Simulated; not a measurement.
# Au3Tl3Br3, PBE: a self-consistent calculation at fixed positions

Program: an electronic-structure code (development build), plane waves with its own PAW datasets. The cell is a known structure type with other elements put in, then strained and with its atoms displaced. It was generated, and needn't be a real material.

## Input

Lengths are in Å, energies in eV and positions fractional. Keys for the starting density, mixing and convergence are left out.

```yaml
crystal:
  lattice:
    - [8.154007, -0.001509, -0.05516]
    - [-4.078311, 7.068035, -0.007583]
    - [-0.026651, -0.019617, 3.957927]
  atoms:
    - { symbol: Au, position: [0.004487, 0.010748, 0.482086] }
    - { symbol: Au, position: [0.335267, 0.667275, 0.979952] }
    - { symbol: Au, position: [0.659516, 0.334863, 0.007558] }
    - { symbol: Tl, position: [0.254168, 0.00442, 0.013416] }
    - { symbol: Tl, position: [0.761212, 0.765397, 0.989616] }
    - { symbol: Tl, position: [0.004648, 0.23898, 0.989772] }
    - { symbol: Br, position: [0.576198, 0.989232, 0.477534] }
    - { symbol: Br, position: [0.414292, 0.401443, 0.500243] }
    - { symbol: Br, position: [0.992546, 0.573683, 0.498894] }
kpoints:
  mp_grid: { grid: [3, 3, 5], shift: [0.0, 0.5, 0.5] }
magnetization:
  spin_polarized: false
scf:
  occupations: { method: cold, width: 0.0893 }
  lower_state_search: "off"
hamiltonian:
  pseudopotentials: { kind: paw }
  xc: pbe
basis:
  ecutwfc: 420
```

## Result

- Free energy: -82129.8582 eV per cell, -9125.5398 eV per atom (its zero depends on the PAW datasets)
- Energy extrapolated to zero smearing: -82129.8579 eV per cell
- Valence electrons: 117
- k-points at the start of the run: 23
- Spin: not polarised

Electrons near each atom are the smooth valence density's integral over a sphere (radii in Å: Au 1.40, Tl 1.40, Br 1.40). The spheres may overlap, only waves up to 11 Å⁻¹ are summed, and the values aren't ionic charges.

| Atom | Electrons |
|---|---|
| Au 1 | 17.98 |
| Au 2 | 17.61 |
| Au 3 | 17.61 |
| Tl 4 | 11.24 |
| Tl 5 | 11.24 |
| Tl 6 | 11.28 |
| Br 7 | 5.97 |
| Br 8 | 5.97 |
| Br 9 | 5.96 |

Long-wave Fourier components of the smooth valence density, as its integral over the cell times exp(-iG·r), in electrons:

| h k l | d, Å | Re | Im |
|---|---|---|---|
| 0 1 0 | 7.067 | 8.79 | -1.77 |
| 1 -1 0 | 7.064 | 8.99 | 0.26 |
| 1 0 0 | 7.061 | 6.49 | -1.17 |
| 1 -2 0 | 4.080 | 31.5 | -5.02 |
| 1 1 0 | 4.079 | 28.2 | -9.97 |
| 2 -1 0 | 4.077 | 30.6 | 11.4 |
| 0 0 1 | 3.958 | 27.8 | -0.71 |
| 0 2 0 | 3.534 | -0.70 | -0.61 |
| 2 -2 0 | 3.532 | -2.04 | 1.60 |
| 2 0 0 | 3.531 | 0.95 | 0.51 |
| 1 0 -1 | 3.477 | -16.9 | 1.01 |
| 0 1 -1 | 3.468 | -12.3 | 3.94 |
| 1 -1 -1 | 3.463 | -11.2 | 0.47 |
| 1 -1 1 | 3.443 | -16.9 | -1.50 |

This state isn't known to be the ground state.
